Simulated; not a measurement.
# O2Sn2Br6, PBE: a self-consistent calculation at fixed positions

Program: an electronic-structure code (development build), plane waves with its own PAW datasets. The cell is a known structure type with other elements put in, at an estimated volume. It was generated, and needn't be a real material.

## Input

Lengths are in Å, energies in eV and positions fractional. Keys for the starting density, mixing and convergence are left out.

```yaml
crystal:
  lattice:
    - [0.0, 3.910685, 0.0]
    - [8.542185, -1.955342, 0.0]
    - [3.785717, 0.0, -8.636401]
  atoms:
    - { symbol: O, position: [0.731, 0.462, 0.579] }
    - { symbol: O, position: [0.269, 0.538, 0.421] }
    - { symbol: Sn, position: [0.196, 0.392, 0.6849] }
    - { symbol: Sn, position: [0.804, 0.608, 0.3151] }
    - { symbol: Br, position: [0.33, 0.66, 0.7505] }
    - { symbol: Br, position: [0.67, 0.34, 0.2495] }
    - { symbol: Br, position: [0.6169, 0.2338, 0.9341] }
    - { symbol: Br, position: [0.3831, 0.7662, 0.0659] }
    - { symbol: Br, position: [0.0479, 0.0958, 0.6497] }
    - { symbol: Br, position: [0.9521, 0.9042, 0.3503] }
kpoints:
  mp_grid: { grid: [5, 3, 2], shift: [0.0, 0.5, 0.0] }
magnetization:
  spin_polarized: false
scf:
  occupations: { method: fermi_dirac }
  lower_state_search: "off"
hamiltonian:
  pseudopotentials: { kind: paw }
  xc: pbe
basis:
  ecutwfc: 420
```

## Result

- Free energy: -29882.4355 eV per cell, -2988.2435 eV per atom (its zero depends on the PAW datasets)
- Energy extrapolated to zero smearing: -29882.2323 eV per cell
- Valence electrons: 82
- k-points at the start of the run: 16
- Spin: not polarised

Electrons near each atom are the smooth valence density's integral over a sphere (radii in Å: O 0.95, Sn 1.40, Br 1.40). The spheres may overlap, only waves up to 11 Å⁻¹ are summed, and the values aren't ionic charges.

| Atom | Electrons |
|---|---|
| O 1 | 5.58 |
| O 2 | 5.58 |
| Sn 3 | 12.10 |
| Sn 4 | 12.10 |
| Br 5 | 5.93 |
| Br 6 | 5.93 |
| Br 7 | 5.93 |
| Br 8 | 5.93 |
| Br 9 | 5.91 |
| Br 10 | 5.91 |

Long-wave Fourier components of the smooth valence density, as its integral over the cell times exp(-iG·r), in electrons:

| h k l | d, Å | Re | Im |
|---|---|---|---|
| 0 0 1 | 8.636 | -16.3 | 0.00 |
| 0 1 0 | 7.824 | -25.9 | 0.00 |
| 0 1 1 | 7.482 | 28.5 | 0.00 |
| 0 1 -1 | 4.901 | -1.81 | 0.00 |
| 0 1 2 | 4.652 | -1.04 | 0.00 |
| 0 0 2 | 4.318 | -13.9 | 0.00 |
| 0 2 1 | 4.264 | -24.3 | 0.00 |
| 0 2 0 | 3.912 | 4.55 | 0.00 |
| 1 0 0 | 3.794 | 2.96 | 0.00 |
| 1 -1 0 | 3.794 | 2.96 | 0.00 |
| 0 2 2 | 3.741 | 10.8 | 0.00 |
| 1 0 1 | 3.605 | 6.78 | 0.00 |
| 1 -1 -1 | 3.605 | 6.79 | 0.00 |
| 1 0 -1 | 3.355 | -25.9 | 0.00 |

This state isn't known to be the ground state.
